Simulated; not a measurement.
# Ho2Si4Co2, PBE +U: a self-consistent calculation at fixed positions

Program: an electronic-structure code (development build), plane waves with its own PAW datasets. The cell matches entry 1541019 of the Crystallography Open Database, at 1.029 times its volume per atom.

## Input

Lengths are in Å, energies in eV and positions fractional. Keys for the starting density, mixing and convergence are left out.

```yaml
crystal:
  lattice:
    - [1.98468395, 8.10227536, 0.0]
    - [1.98468395, -8.10227536, 0.0]
    - [0.0, 0.0, -3.93100676]
  atoms:
    - { symbol: Ho, position: [0.108, 0.892, 0.75], spin: 4.0 }
    - { symbol: Ho, position: [0.892, 0.108, 0.25], spin: -4.0 }
    - { symbol: Si, position: [0.2534, 0.7466, 0.25], spin: 0.0 }
    - { symbol: Si, position: [0.7466, 0.2534, 0.75], spin: 0.0 }
    - { symbol: Si, position: [0.4581, 0.5419, 0.75], spin: 0.0 }
    - { symbol: Si, position: [0.5419, 0.4581, 0.25], spin: 0.0 }
    - { symbol: Co, position: [0.6801, 0.3199, 0.25], spin: 3.0 }
    - { symbol: Co, position: [0.3199, 0.6801, 0.75], spin: -3.0 }
kpoints:
  mp_grid: { grid: [5, 5, 5], shift: [0.0, 0.0, 0.0] }
magnetization:
  spin_polarized: true
scf:
  occupations: { method: fermi_dirac }
hamiltonian:
  pseudopotentials: { kind: paw }
  xc: pbe
  hubbard:
    projectors: all-electron-ortho-atomic
    sites:
      - { species: Co, l: d, u_eff: 4.03 }
      - { species: Ho, l: f, u_eff: 5.1 }
basis:
  ecutwfc: 420
```

## Result

- Free energy: -35432.9662 eV per cell, -4429.1208 eV per atom (its zero depends on the PAW datasets)
- Energy extrapolated to zero smearing: -35432.9014 eV per cell
- Valence electrons: 92
- k-points at the start of the run: 63 (the crystal's symmetry wasn't imposed)
- Spin: collinear
- Total spin moment of the cell: about 0.0 μB

Electrons near each atom are the smooth valence density's integral over a sphere (radii in Å: Ho 1.40, Si 1.40, Co 1.39). The spheres may overlap, only waves up to 11 Å⁻¹ are summed, and the values aren't ionic charges. The spin moments are the program's own, from other spheres that don't overlap.

| Atom | Electrons | Spin moment, μB |
|---|---|---|
| Ho 1 | 18.84 | 4.03 |
| Ho 2 | 18.84 | -4.03 |
| Si 3 | 3.84 | 0.00 |
| Si 4 | 3.84 | 0.00 |
| Si 5 | 3.63 | 0.00 |
| Si 6 | 3.63 | 0.00 |
| Co 7 | 17.46 | 0.08 |
| Co 8 | 17.46 | -0.08 |

Long-wave Fourier components of the smooth valence density, as its integral over the cell times exp(-iG·r), in electrons:

| h k l | d, Å | Re | Im |
|---|---|---|---|
| 1 -1 0 | 8.102 | -13.5 | 0.00 |
| 2 -2 0 | 4.051 | -28.5 | 0.00 |
| 0 1 0 | 3.855 | 8.48 | 0.00 |
| 1 0 0 | 3.855 | 8.48 | 0.00 |
| 1 -1 1 | 3.537 | 6.38 | 0.00 |
| 1 -1 -1 | 3.537 | -6.38 | 0.00 |
| 1 -2 0 | 3.199 | 11.3 | 0.00 |
| 2 -1 0 | 3.199 | 11.3 | 0.00 |
| 2 -2 1 | 2.821 | 33.0 | 0.00 |
| 2 -2 -1 | 2.821 | -33.0 | 0.00 |
| 0 1 1 | 2.752 | -36.4 | 0.00 |
| 0 1 -1 | 2.752 | 36.4 | 0.00 |
| 1 0 1 | 2.752 | 36.4 | 0.00 |
| 1 0 -1 | 2.752 | -36.4 | 0.00 |

This state isn't known to be the ground state. An open f shell has many self-consistent states, and a run often ends in a higher one.
